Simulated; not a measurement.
# Pd3Y, BLYP: a self-consistent calculation at fixed positions

Program: an electronic-structure code (development build), plane waves with its own PAW datasets. The cell is a known structure type with other elements put in, then strained and with its atoms displaced. It was generated, and needn't be a real material.

## Input

Lengths are in Å, energies in eV and positions fractional. Keys for the starting density, mixing and convergence are left out.

```yaml
crystal:
  lattice:
    - [0.012092, 4.130726, 0.017299]
    - [4.194074, 0.012092, 0.00037]
    - [2.102703, 2.053624, -4.234756]
  atoms:
    - { symbol: Pd, position: [0.724795, 0.190804, 0.536419] }
    - { symbol: Pd, position: [0.25227, 0.755746, 0.525072] }
    - { symbol: "Y", position: [0.967586, 0.029673, 0.947368] }
    - { symbol: Pd, position: [0.468524, 0.527402, 0.001363] }
kpoints:
  mp_grid: { grid: [5, 5, 4], shift: [0.0, 0.0, 0.5] }
magnetization:
  spin_polarized: false
scf:
  occupations: { method: fermi_dirac, width: 0.0317 }
  lower_state_search: "off"
hamiltonian:
  pseudopotentials: { kind: paw }
  xc: blyp
basis:
  ecutwfc: 420
```

## Result

- Free energy: -24826.6607 eV per cell, -6206.6652 eV per atom (its zero depends on the PAW datasets)
- Energy extrapolated to zero smearing: -24826.6578 eV per cell
- Valence electrons: 65
- k-points at the start of the run: 50
- Spin: not polarised

Electrons near each atom are the smooth valence density's integral over a sphere (radii in Å: Pd 1.40, Y 1.40). The spheres may overlap, only waves up to 11 Å⁻¹ are summed, and the values aren't ionic charges.

| Atom | Electrons |
|---|---|
| Pd 1 | 17.38 |
| Pd 2 | 17.35 |
| Y 3 | 9.08 |
| Pd 4 | 17.34 |

Long-wave Fourier components of the smooth valence density, as its integral over the cell times exp(-iG·r), in electrons:

| h k l | d, Å | Re | Im |
|---|---|---|---|
| 0 0 1 | 4.244 | -7.02 | 7.81 |
| 0 1 0 | 3.760 | -1.47 | 2.04 |
| 0 1 1 | 3.760 | -11.4 | 3.52 |
| 1 0 0 | 3.726 | -9.16 | -1.50 |
| 1 0 1 | 3.702 | -6.31 | 0.63 |
| 1 1 1 | 2.951 | -5.90 | 0.93 |
| 1 -1 0 | 2.934 | -7.23 | 8.31 |
| 1 1 0 | 2.430 | 31.3 | 4.68 |
| 1 -1 -1 | 2.420 | 31.6 | 5.63 |
| 1 1 2 | 2.416 | 30.9 | -0.21 |
| 1 -1 1 | 2.407 | 29.7 | 0.59 |
| 0 1 -1 | 2.345 | -9.88 | -1.91 |
| 0 1 2 | 2.345 | -3.32 | 2.95 |
| 1 0 -1 | 2.343 | -3.09 | -1.78 |

This state isn't known to be the ground state.
